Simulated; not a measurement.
# Sc2Si4, a composed functional: a self-consistent calculation at fixed positions

Program: an electronic-structure code (development build), plane waves with its own PAW datasets. The cell is a known structure type with other elements put in, at an estimated volume. It was generated, and needn't be a real material.

## Input

Lengths are in Å, energies in eV and positions fractional. Keys for the starting density, mixing and convergence are left out.

```yaml
crystal:
  lattice:
    - [0.0, 3.624635, 3.624635]
    - [3.624635, 0.0, 3.624635]
    - [3.624635, 3.624635, 0.0]
  atoms:
    - { symbol: Sc, position: [0.0, 0.0, 0.0] }
    - { symbol: Sc, position: [0.25, 0.25, 0.25] }
    - { symbol: Si, position: [0.625, 0.625, 0.625] }
    - { symbol: Si, position: [0.125, 0.625, 0.625] }
    - { symbol: Si, position: [0.625, 0.625, 0.125] }
    - { symbol: Si, position: [0.625, 0.125, 0.625] }
kpoints:
  mp_grid: { grid: [3, 3, 3], shift: [0, 0, 0] }
magnetization:
  spin_polarized: false
scf:
  occupations: { method: cold, width: 0.2207 }
hamiltonian:
  pseudopotentials: { kind: paw }
  xc:
    exchange: hjs_pbesol
    correlation: pbesol
    exx: { coeff: 0.305, omega: 0.282 }
basis:
  ecutwfc: 420
```

## Result

The hybrid ran on the mesh above. Its free energy and density were then corrected to a 4×4×4 mesh, by adding the change that a PBEsol run showed between the two meshes.

- Free energy: -6751.2107 eV per cell, -1125.2018 eV per atom (its zero depends on the PAW datasets)
- Valence electrons: 38
- k-points at the start of the run: 4
- Spin: not polarised

Electrons near each atom are the smooth valence density's integral over a sphere (radii in Å: Sc 1.40, Si 1.40). The spheres may overlap, only waves up to 11 Å⁻¹ are summed, and the values aren't ionic charges.

| Atom | Electrons |
|---|---|
| Sc 1 | 9.59 |
| Sc 2 | 9.59 |
| Si 3 | 3.57 |
| Si 4 | 3.57 |
| Si 5 | 3.57 |
| Si 6 | 3.57 |

Long-wave Fourier components of the smooth valence density, as its integral over the cell times exp(-iG·r), in electrons:

| h k l | d, Å | Re | Im |
|---|---|---|---|
| 0 0 1 | 4.185 | 5.02 | -5.02 |
| 0 1 0 | 4.185 | 5.02 | -5.02 |
| 1 0 0 | 4.185 | 5.02 | -5.02 |
| 1 1 1 | 4.185 | 5.02 | 5.02 |
| 0 1 -1 | 2.563 | 10.8 | 0.00 |
| 1 0 -1 | 2.563 | 10.8 | 0.00 |
| 1 1 2 | 2.563 | 10.8 | 0.00 |
| 1 2 1 | 2.563 | 10.8 | 0.00 |
| 1 -1 0 | 2.563 | 10.8 | 0.00 |
| 2 1 1 | 2.563 | 10.8 | 0.00 |
| 0 1 2 | 2.186 | 4.77 | 4.77 |
| 0 2 1 | 2.186 | 4.77 | 4.77 |
| 1 0 2 | 2.186 | 4.77 | 4.77 |
| 1 1 -1 | 2.186 | 4.77 | -4.77 |

This state isn't known to be the ground state.
